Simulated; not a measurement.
# Ge2S2U2, PBE: a self-consistent calculation at fixed positions

Program: an electronic-structure code (development build), plane waves with its own PAW datasets. The cell matches entry 1537526 of the Crystallography Open Database, at 1.018 times its volume per atom.

## Input

Lengths are in Å, energies in eV and positions fractional. Keys for the starting density, mixing and convergence are left out.

```yaml
crystal:
  lattice:
    - [3.83343973, 0.0, 0.0]
    - [0.0, 3.83343973, 0.0]
    - [0.0, 0.0, 8.35386501]
  atoms:
    - { symbol: Ge, position: [0.0, 0.5, 0.632] }
    - { symbol: Ge, position: [0.5, 0.0, 0.368] }
    - { symbol: S, position: [0.0, 0.0, 0.0] }
    - { symbol: S, position: [0.5, 0.5, 0.0] }
    - { symbol: U, position: [0.0, 0.5, 0.2888] }
    - { symbol: U, position: [0.5, 0.0, 0.7112] }
kpoints:
  mp_grid: { grid: [5, 5, 2], shift: [0.5, 0.5, 0.5] }
magnetization:
  spin_polarized: true
scf:
  occupations: { method: gaussian, width: 0.0438 }
hamiltonian:
  pseudopotentials: { kind: paw }
  xc: pbe
basis:
  ecutwfc: 420
```

## Result

- Free energy: -38576.2501 eV per cell, -6429.3750 eV per atom (its zero depends on the PAW datasets)
- Energy extrapolated to zero smearing: -38576.2460 eV per cell
- Valence electrons: 68
- k-points at the start of the run: 25 (the crystal's symmetry wasn't imposed)
- Spin: collinear
- Total spin moment of the cell: about 0.0 μB

Electrons near each atom are the smooth valence density's integral over a sphere (radii in Å: Ge 1.40, S 1.32, U 1.40). The spheres may overlap, only waves up to 11 Å⁻¹ are summed, and the values aren't ionic charges. The spin moments are the program's own, from other spheres that don't overlap.

| Atom | Electrons | Spin moment, μB |
|---|---|---|
| Ge 1 | 13.25 | 0.04 |
| Ge 2 | 13.25 | -0.04 |
| S 3 | 5.18 | 0.00 |
| S 4 | 5.18 | 0.00 |
| U 5 | 10.95 | 1.38 |
| U 6 | 10.95 | -1.38 |

Long-wave Fourier components of the smooth valence density, as the integral over the cell of the density times exp(-iG·r), in electrons:

| h k l | d, Å | Re | Im |
|---|---|---|---|
| 0 0 1 | 8.354 | -13.0 | 0.00 |
| 0 0 2 | 4.177 | -8.91 | 0.00 |
| 0 1 1 | 3.484 | 0.00 | -2.41 |
| 0 1 -1 | 3.484 | 0.00 | 2.41 |
| 1 0 1 | 3.484 | 0.00 | 2.41 |
| 1 0 -1 | 3.484 | 0.00 | -2.41 |
| 0 1 2 | 2.824 | 0.00 | 14.0 |
| 0 1 -2 | 2.824 | 0.00 | -14.0 |
| 1 0 2 | 2.824 | 0.00 | -14.0 |
| 1 0 -2 | 2.824 | 0.00 | 14.0 |
| 0 0 3 | 2.785 | 25.7 | 0.00 |
| 1 1 0 | 2.711 | -22.9 | 0.00 |
| 1 -1 0 | 2.711 | -22.9 | 0.00 |
| 1 1 1 | 2.578 | 17.6 | 0.00 |

This state isn't known to be the ground state. An open f shell has many self-consistent states, and a run often ends in a higher one.
